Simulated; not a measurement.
# ThPd2Si2, PBEsol +U with spin-orbit coupling: a self-consistent calculation at fixed positions

Program: an electronic-structure code (development build), plane waves with its own PAW datasets. The cell is a known structure type with other elements put in, then strained and with its atoms displaced. It was generated, and needn't be a real material.

## Input

Lengths are in Å, energies in eV and positions fractional. Keys for the starting density, mixing and convergence are left out.

```yaml
crystal:
  lattice:
    - [0.0557, 4.320427, 0.190085]
    - [4.264522, 0.0557, -0.009197]
    - [2.171199, 1.958876, -4.892265]
  atoms:
    - { symbol: Th, position: [0.001595, 0.020782, 0.983822] }
    - { symbol: Pd, position: [0.762477, 0.247255, 0.503881] }
    - { symbol: Pd, position: [0.250179, 0.759386, 0.504913] }
    - { symbol: Si, position: [0.374662, 0.395934, 0.237981] }
    - { symbol: Si, position: [0.654584, 0.61199, 0.736994] }
kpoints:
  mp_grid: { grid: [5, 5, 4], shift: [0.5, 0.0, 0.5] }
magnetization:
  noncollinear: true
  spin_orbit: true
scf:
  occupations: { method: fermi_dirac }
hamiltonian:
  pseudopotentials: { kind: paw_fr }
  xc: pbesol
  hubbard:
    projectors: all-electron-ortho-atomic
    sites: [{ species: Th, l: f, u: 3.91, j: 0.89 }]
basis:
  ecutwfc: 420
```

## Result

- Free energy: -28192.0299 eV per cell, -5638.4060 eV per atom (its zero depends on the PAW datasets)
- Energy extrapolated to zero smearing: -28191.9923 eV per cell
- Valence electrons: 56
- k-points at the start of the run: 50
- Spin: spinor wavefunctions, with every site's spin moment under 0.01 μB

Electrons near each atom are the smooth valence density's integral over a sphere (radii in Å: Th 1.40, Pd 1.40, Si 1.40). The spheres may overlap, only waves up to 11 Å⁻¹ are summed, and the values aren't ionic charges.

| Atom | Electrons |
|---|---|
| Th 1 | 8.42 |
| Pd 2 | 17.57 |
| Pd 3 | 17.55 |
| Si 4 | 3.49 |
| Si 5 | 3.70 |

Eigenvalues of the Hubbard occupation matrices (spin and orbital together):

- Th 1 5f: 0.02 0.02 0.02 0.02 0.02 0.02 0.03 0.03 0.03 0.03 0.03 0.03 0.04 0.04

Long-wave Fourier components of the smooth valence density, as its integral over the cell times exp(-iG·r), in electrons:

| h k l | d, Å | Re | Im |
|---|---|---|---|
| 0 0 1 | 4.968 | -22.8 | 1.63 |
| 1 0 0 | 4.087 | 4.70 | 0.14 |
| 0 1 1 | 3.927 | 2.33 | -0.25 |
| 0 1 0 | 3.909 | 3.86 | -0.72 |
| 1 0 1 | 3.827 | 1.84 | 0.64 |
| 1 1 1 | 3.070 | -17.5 | 1.87 |
| 1 -1 0 | 2.991 | -17.5 | 0.74 |
| 1 0 -1 | 2.747 | 3.38 | -0.55 |
| 1 1 0 | 2.684 | 24.0 | -1.70 |
| 1 -1 -1 | 2.641 | 23.2 | 0.28 |
| 0 1 2 | 2.623 | 4.60 | 0.26 |
| 0 1 -1 | 2.608 | 2.63 | -0.69 |
| 1 1 2 | 2.545 | 22.3 | -2.16 |
| 1 0 2 | 2.518 | 3.62 | 0.44 |

This state isn't known to be the ground state.
